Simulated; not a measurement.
# S4Cs2Fe2, r2SCAN: a self-consistent calculation at fixed positions

Program: an electronic-structure code (development build), plane waves with its own PAW datasets. The cell is strained, with displaced atoms. It was generated, and needn't be a real material.

## Input

Lengths are in Å, energies in eV and positions fractional. Keys for the starting density, mixing and convergence are left out.

```yaml
crystal:
  lattice:
    - [-0.023186, -0.002403, 5.581031]
    - [7.209158, 0.001662, -0.030502]
    - [3.617561, 6.103703, -2.808408]
  atoms:
    - { symbol: S, position: [0.018098, 0.244458, 0.977035] }
    - { symbol: S, position: [0.995682, 0.79278, 0.979714] }
    - { symbol: Cs, position: [0.306705, 0.698085, 0.66155] }
    - { symbol: Cs, position: [0.635727, 0.309243, 0.330303] }
    - { symbol: Fe, position: [0.259197, 0.00376, 0.039742] }
    - { symbol: Fe, position: [0.702935, 0.001458, 0.974787] }
    - { symbol: S, position: [0.627073, 0.845302, 0.273438] }
    - { symbol: S, position: [0.327839, 0.138783, 0.722883] }
kpoints:
  mp_grid: { grid: [4, 3, 3], shift: [0.0, 0.0, 0.0] }
magnetization:
  spin_polarized: true
scf:
  occupations: { method: tetrahedron }
hamiltonian:
  pseudopotentials: { kind: paw }
  xc: r2scan
basis:
  ecutwfc: 500
```

## Result

- Free energy: -23974.0791 eV per cell, -2996.7599 eV per atom (its zero depends on the PAW datasets)
- Valence electrons: 74
- k-points at the start of the run: 19
- Spin: collinear
- Total spin moment of the cell: about 0.0 μB

Electrons near each atom are the smooth valence density's integral over a sphere (radii in Å: S 1.32, Cs 1.40, Fe 1.40). The spheres may overlap, only waves up to 11 Å⁻¹ are summed, and the values aren't ionic charges. The spin moments are the program's own, from other spheres that don't overlap.

| Atom | Electrons | Spin moment, μB |
|---|---|---|
| S 1 | 5.59 | -0.07 |
| S 2 | 5.43 | 0.01 |
| Cs 3 | 6.68 | 0.00 |
| Cs 4 | 6.67 | 0.00 |
| Fe 5 | 16.49 | -2.86 |
| Fe 6 | 15.88 | 3.12 |
| S 7 | 5.62 | -0.02 |
| S 8 | 5.51 | 0.04 |

Long-wave Fourier components of the smooth valence density, as the integral over the cell of the density times exp(-iG·r), in electrons:

| h k l | d, Å | Re | Im |
|---|---|---|---|
| 0 1 1 | 6.208 | 28.4 | -1.31 |
| 0 1 0 | 6.206 | 32.1 | -0.25 |
| 0 0 1 | 6.102 | 30.0 | -0.11 |
| 1 0 -1 | 5.077 | -2.15 | -3.23 |
| 1 0 0 | 5.074 | -6.86 | -2.85 |
| 1 -1 -1 | 4.431 | 4.53 | 1.17 |
| 1 1 0 | 4.395 | -2.53 | -0.62 |
| 0 2 1 | 3.604 | 31.9 | -0.64 |
| 1 -1 -2 | 3.587 | 4.57 | 0.54 |
| 1 -1 0 | 3.584 | -5.69 | -1.32 |
| 1 1 -1 | 3.567 | -3.37 | -0.67 |
| 1 1 1 | 3.566 | -10.3 | -0.83 |
| 0 1 2 | 3.543 | 25.7 | -2.42 |
| 0 1 -1 | 3.542 | 26.8 | -0.17 |

This state isn't known to be the ground state.
